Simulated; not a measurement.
# N2Nb2Cr2, ωPBEh: a self-consistent calculation at fixed positions

Program: an electronic-structure code (development build), plane waves with its own PAW datasets. The cell is strained, with displaced atoms. It was generated, and needn't be a real material.

## Input

Lengths are in Å, energies in eV and positions fractional. Keys for the starting density, mixing and convergence are left out.

```yaml
crystal:
  lattice:
    - [2.996837, 4.4e-05, -5.4e-05]
    - [4.4e-05, 2.996888, 1.2e-05]
    - [-0.000131, 2.9e-05, 7.293361]
  atoms:
    - { symbol: "N", position: [0.01064, 0.49914, 0.344913] }
    - { symbol: "N", position: [0.52652, 0.961181, 0.657785] }
    - { symbol: Nb, position: [0.935714, 0.506021, 0.676569], spin: 1.0 }
    - { symbol: Nb, position: [0.549638, 0.042363, 0.323451], spin: 1.0 }
    - { symbol: Cr, position: [0.962004, 0.473117, 0.101971], spin: 3.0 }
    - { symbol: Cr, position: [0.498167, 0.995157, 0.931813], spin: 3.0 }
kpoints:
  mp_grid: { grid: [6, 6, 3], shift: [0, 0, 0] }
magnetization:
  spin_polarized: true
scf:
  occupations: { method: fermi_dirac }
hamiltonian:
  pseudopotentials: { kind: paw }
  xc: wpbeh
basis:
  ecutwfc: 420
```

## Result

- Free energy: -16630.4625 eV per cell, -2771.7438 eV per atom (its zero depends on the PAW datasets)
- Energy extrapolated to zero smearing: -16630.4380 eV per cell
- Valence electrons: 64
- k-points at the start of the run: 56
- Spin: collinear
- Total spin moment of the cell: about 0.5 μB

Electrons near each atom are the smooth valence density's integral over a sphere (radii in Å: N 1.02, Nb 1.40, Cr 1.40). The spheres may overlap, only waves up to 11 Å⁻¹ are summed, and the values aren't ionic charges. The spin moments are the program's own, from other spheres that don't overlap.

| Atom | Electrons | Spin moment, μB |
|---|---|---|
| N 1 | 5.35 | -0.02 |
| N 2 | 5.30 | 0.00 |
| Nb 3 | 12.03 | -0.19 |
| Nb 4 | 12.06 | 0.24 |
| Cr 5 | 14.56 | -1.34 |
| Cr 6 | 13.96 | 1.89 |

Long-wave Fourier components of the smooth valence density, as the integral over the cell of the density times exp(-iG·r), in electrons:

| h k l | d, Å | Re | Im |
|---|---|---|---|
| 0 0 1 | 7.293 | 6.89 | -2.35 |
| 0 0 2 | 3.647 | -2.95 | -2.10 |
| 0 1 0 | 2.997 | -0.20 | -2.05 |
| 1 0 0 | 2.997 | -0.46 | 7.31 |
| 0 1 1 | 2.772 | -2.18 | 2.47 |
| 1 0 -1 | 2.772 | -1.32 | 3.25 |
| 0 1 -1 | 2.772 | 4.63 | -4.03 |
| 1 0 1 | 2.772 | -0.91 | -4.22 |
| 0 0 3 | 2.431 | 15.0 | 0.03 |
| 1 0 -2 | 2.315 | -5.45 | 13.4 |
| 0 1 2 | 2.315 | 3.27 | 15.8 |
| 0 1 -2 | 2.315 | 2.53 | -15.4 |
| 1 0 2 | 2.315 | 0.01 | -16.8 |
| 1 1 0 | 2.119 | -25.2 | -2.31 |

This state isn't known to be the ground state. A hybrid can settle in a wrong state on a partly filled d or f shell, so these values are doubtful.
